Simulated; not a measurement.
# OsMgBa2O6, r2SCAN +U with spin-orbit coupling: a self-consistent calculation at fixed positions

Program: an electronic-structure code (development build), plane waves with its own PAW datasets. The cell is a known structure type with other elements put in, at an estimated volume. It was generated, and needn't be a real material.

## Input

Lengths are in Å, energies in eV and positions fractional. Keys for the starting density, mixing and convergence are left out.

```yaml
crystal:
  lattice:
    - [0.0, 4.00246869, 4.00246869]
    - [4.00246869, 0.0, 4.00246869]
    - [4.00246869, 4.00246869, 0.0]
  atoms:
    - { symbol: Os, position: [0.0, 0.0, 0.0] }
    - { symbol: Mg, position: [0.5, 0.5, 0.5] }
    - { symbol: Ba, position: [0.25, 0.25, 0.25] }
    - { symbol: Ba, position: [0.75, 0.75, 0.75] }
    - { symbol: O, position: [0.762338092, 0.237661908, 0.237661908] }
    - { symbol: O, position: [0.237661908, 0.762338092, 0.762338092] }
    - { symbol: O, position: [0.237661908, 0.762338092, 0.237661908] }
    - { symbol: O, position: [0.762338092, 0.237661908, 0.762338092] }
    - { symbol: O, position: [0.237661908, 0.237661908, 0.762338092] }
    - { symbol: O, position: [0.762338092, 0.762338092, 0.237661908] }
kpoints:
  mp_grid: { grid: [4, 4, 4], shift: [0.0, 0.0, 0.0] }
magnetization:
  noncollinear: true
  spin_orbit: true
scf:
  occupations: { method: fermi_dirac, width: 0.044 }
hamiltonian:
  pseudopotentials: { kind: paw_fr }
  xc: r2scan
  hubbard:
    projectors: all-electron-ortho-atomic
    sites: [{ species: Os, l: d, u: 3.91, j: 0.39 }]
basis:
  ecutwfc: 500
```

## Result

- Free energy: -28617.6194 eV per cell, -2861.7619 eV per atom (its zero depends on the PAW datasets)
- Energy extrapolated to zero smearing: -28617.6180 eV per cell
- Valence electrons: 82
- k-points at the start of the run: 36 (the crystal's symmetry wasn't imposed)
- Spin: spinor wavefunctions, with every site's spin moment under 0.01 μB

Electrons near each atom are the smooth valence density's integral over a sphere (radii in Å: Os 1.40, Mg 1.40, Ba 1.40, O 0.95). The spheres may overlap, only waves up to 11 Å⁻¹ are summed, and the values aren't ionic charges.

| Atom | Electrons |
|---|---|
| Os 1 | 16.02 |
| Mg 2 | 9.54 |
| Ba 3 | 7.42 |
| Ba 4 | 7.42 |
| O 5 | 5.78 |
| O 6 | 5.78 |
| O 7 | 5.78 |
| O 8 | 5.78 |
| O 9 | 5.78 |
| O 10 | 5.78 |

Eigenvalues of the Hubbard occupation matrices (spin and orbital together):

- Os 1 5d: 0.43 0.43 0.44 0.44 0.45 0.45 0.57 0.57 0.95 0.95

Long-wave Fourier components of the smooth valence density, as its integral over the cell times exp(-iG·r), in electrons:

| h k l | d, Å | Re | Im |
|---|---|---|---|
| 0 0 1 | 4.622 | 6.25 | 0.00 |
| 0 1 0 | 4.622 | 6.25 | 0.00 |
| 1 0 0 | 4.622 | 6.25 | 0.00 |
| 1 1 1 | 4.622 | 6.24 | 0.00 |
| 0 1 1 | 4.003 | 19.0 | 0.00 |
| 1 0 1 | 4.003 | 19.0 | 0.00 |
| 1 1 0 | 4.003 | 19.0 | 0.00 |
| 0 1 -1 | 2.830 | 12.8 | 0.00 |
| 1 0 -1 | 2.830 | 12.8 | 0.00 |
| 1 1 2 | 2.830 | 12.8 | 0.00 |
| 1 -1 0 | 2.830 | 12.8 | 0.00 |
| 1 2 1 | 2.830 | 12.8 | 0.00 |
| 2 1 1 | 2.830 | 12.8 | 0.00 |
| 0 1 2 | 2.414 | -0.12 | 0.00 |

A later search on this cell and these settings reached a state 50 meV per atom lower, so the state above isn't the ground state.
